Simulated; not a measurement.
# H2Y2Mo, a composed functional: a self-consistent calculation at fixed positions

Program: an electronic-structure code (development build), plane waves with its own PAW datasets. The cell is a known structure type with other elements put in, at an estimated volume. It was generated, and needn't be a real material.

## Input

Lengths are in Å, energies in eV and positions fractional. Keys for the starting density, mixing and convergence are left out.

```yaml
crystal:
  lattice:
    - [1.874335, 3.24644, 0.0]
    - [-1.874335, 3.24644, 0.0]
    - [0.0, 0.0, 6.149987]
  atoms:
    - { symbol: H, position: [0.3333, 0.3334, 0.607] }
    - { symbol: H, position: [0.6667, 0.6666, 0.393] }
    - { symbol: "Y", position: [0.3333, 0.3334, 0.2265] }
    - { symbol: "Y", position: [0.6667, 0.6666, 0.7735] }
    - { symbol: Mo, position: [0.0, 0.0, 0.0] }
kpoints:
  mp_grid: { grid: [4, 4, 2], shift: [0, 0, 0] }
magnetization:
  spin_polarized: false
scf:
  occupations: { method: fermi_dirac }
hamiltonian:
  pseudopotentials: { kind: paw }
  xc: { preset: r2scan0, exx: 0.361 }
basis:
  ecutwfc: 500
```

## Result

The hybrid ran on the mesh above. Its free energy and density were then corrected to a 6×6×3 mesh, by adding the change that an r2SCAN run showed between the two meshes.

- Free energy: -12711.9007 eV per cell, -2542.3801 eV per atom (its zero depends on the PAW datasets)
- Valence electrons: 38
- k-points at the start of the run: 14
- Spin: not polarised

Electrons near each atom are the smooth valence density's integral over a sphere (radii in Å: H 0.66, Y 1.40, Mo 1.40). The spheres may overlap, only waves up to 11 Å⁻¹ are summed, and the values aren't ionic charges.

| Atom | Electrons |
|---|---|
| H 1 | 0.65 |
| H 2 | 0.65 |
| Y 3 | 9.25 |
| Y 4 | 9.25 |
| Mo 5 | 13.39 |

Long-wave Fourier components of the smooth valence density, as its integral over the cell times exp(-iG·r), in electrons:

| h k l | d, Å | Re | Im |
|---|---|---|---|
| 0 0 1 | 6.150 | 13.3 | 0.00 |
| 0 1 0 | 3.246 | 1.90 | 0.00 |
| 1 0 0 | 3.246 | 1.92 | 0.00 |
| 1 1 0 | 3.246 | 1.92 | 0.00 |
| 0 0 2 | 3.075 | -1.85 | 0.00 |
| 0 1 1 | 2.871 | -0.41 | 0.00 |
| 0 1 -1 | 2.871 | 15.1 | 0.00 |
| 1 0 1 | 2.871 | -0.40 | 0.00 |
| 1 0 -1 | 2.871 | 15.1 | 0.00 |
| 1 1 1 | 2.871 | 15.1 | 0.00 |
| 1 1 -1 | 2.871 | -0.40 | 0.00 |
| 0 1 2 | 2.232 | 5.86 | 0.00 |
| 0 1 -2 | 2.232 | 11.2 | 0.00 |
| 1 0 2 | 2.232 | 5.87 | 0.00 |

This state isn't known to be the ground state.
